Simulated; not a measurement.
# SiCs2F6, a composed functional: a self-consistent calculation at fixed positions

Program: an electronic-structure code (development build), plane waves with its own PAW datasets. The cell is a slab in vacuum. It was generated, and needn't be a real material.

## Input

Lengths are in Å, energies in eV and positions fractional. Keys for the starting density, mixing and convergence are left out.

```yaml
crystal:
  lattice:
    - [6.371598, 0.0, 0.0]
    - [3.112388, -5.410555, 0.0]
    - [0.0, 0.0, 19.52002651]
  atoms:
    - { symbol: Si, position: [0.148058, 0.165022, 0.50012175] }
    - { symbol: Cs, position: [0.460102, 0.519986, 0.56454977] }
    - { symbol: Cs, position: [0.81884, 0.848706, 0.43545023] }
    - { symbol: F, position: [0.276775, 0.319864, 0.44673052] }
    - { symbol: F, position: [0.395406, 0.039678, 0.55131836] }
    - { symbol: F, position: [0.983748, 0.046704, 0.55110912] }
    - { symbol: F, position: [0.869277, 0.318541, 0.44966179] }
    - { symbol: F, position: [0.984343, 0.467167, 0.55177234] }
    - { symbol: F, position: [0.288728, 0.902346, 0.44924391] }
kpoints:
  mp_grid: { grid: [3, 4, 1], shift: [0.5, 0.5, 0.0] }
magnetization:
  spin_polarized: false
scf:
  occupations: { method: methfessel_paxton, width: 0.0416 }
  lower_state_search: "off"
hamiltonian:
  pseudopotentials: { kind: paw }
  xc: { exchange: rpbe, correlation: pbe }
efield:
  axis: 3
  dipole_correction: true
basis:
  ecutwfc: 420
```

## Result

- Free energy: -16872.9137 eV per cell, -1874.7682 eV per atom (its zero depends on the PAW datasets)
- Energy extrapolated to zero smearing: -16872.9137 eV per cell
- Valence electrons: 64
- k-points at the start of the run: 6
- Spin: not polarised

Electrons near each atom are the smooth valence density's integral over a sphere (radii in Å: Si 1.40, Cs 1.40, F 0.96). The spheres may overlap, only waves up to 11 Å⁻¹ are summed, and the values aren't ionic charges.

| Atom | Electrons |
|---|---|
| Si 1 | 5.65 |
| Cs 2 | 6.70 |
| Cs 3 | 6.70 |
| F 4 | 6.72 |
| F 5 | 6.78 |
| F 6 | 6.73 |
| F 7 | 6.73 |
| F 8 | 6.70 |
| F 9 | 6.77 |

Long-wave Fourier components of the smooth valence density, as its integral over the cell times exp(-iG·r), in electrons:

| h k l | d, Å | Re | Im |
|---|---|---|---|
| 0 0 1 | 19.520 | -59.6 | 0.00 |
| 0 0 2 | 9.760 | 47.4 | 0.01 |
| 0 0 3 | 6.507 | -30.4 | 0.00 |
| 1 0 0 | 5.523 | 7.86 | -8.62 |
| 1 1 0 | 5.458 | -4.28 | -10.4 |
| 0 1 0 | 5.411 | 4.68 | -9.39 |
| 1 0 1 | 5.314 | -6.65 | 7.05 |
| 1 0 -1 | 5.314 | -8.53 | 9.58 |
| 1 1 1 | 5.256 | 5.17 | 12.0 |
| 1 1 -1 | 5.256 | 3.13 | 8.31 |
| 0 1 1 | 5.214 | -4.07 | 7.48 |
| 0 1 -1 | 5.214 | -5.07 | 10.8 |
| 0 0 4 | 4.880 | 12.0 | -0.01 |
| 1 0 2 | 4.807 | 5.38 | -5.48 |

This state isn't known to be the ground state.
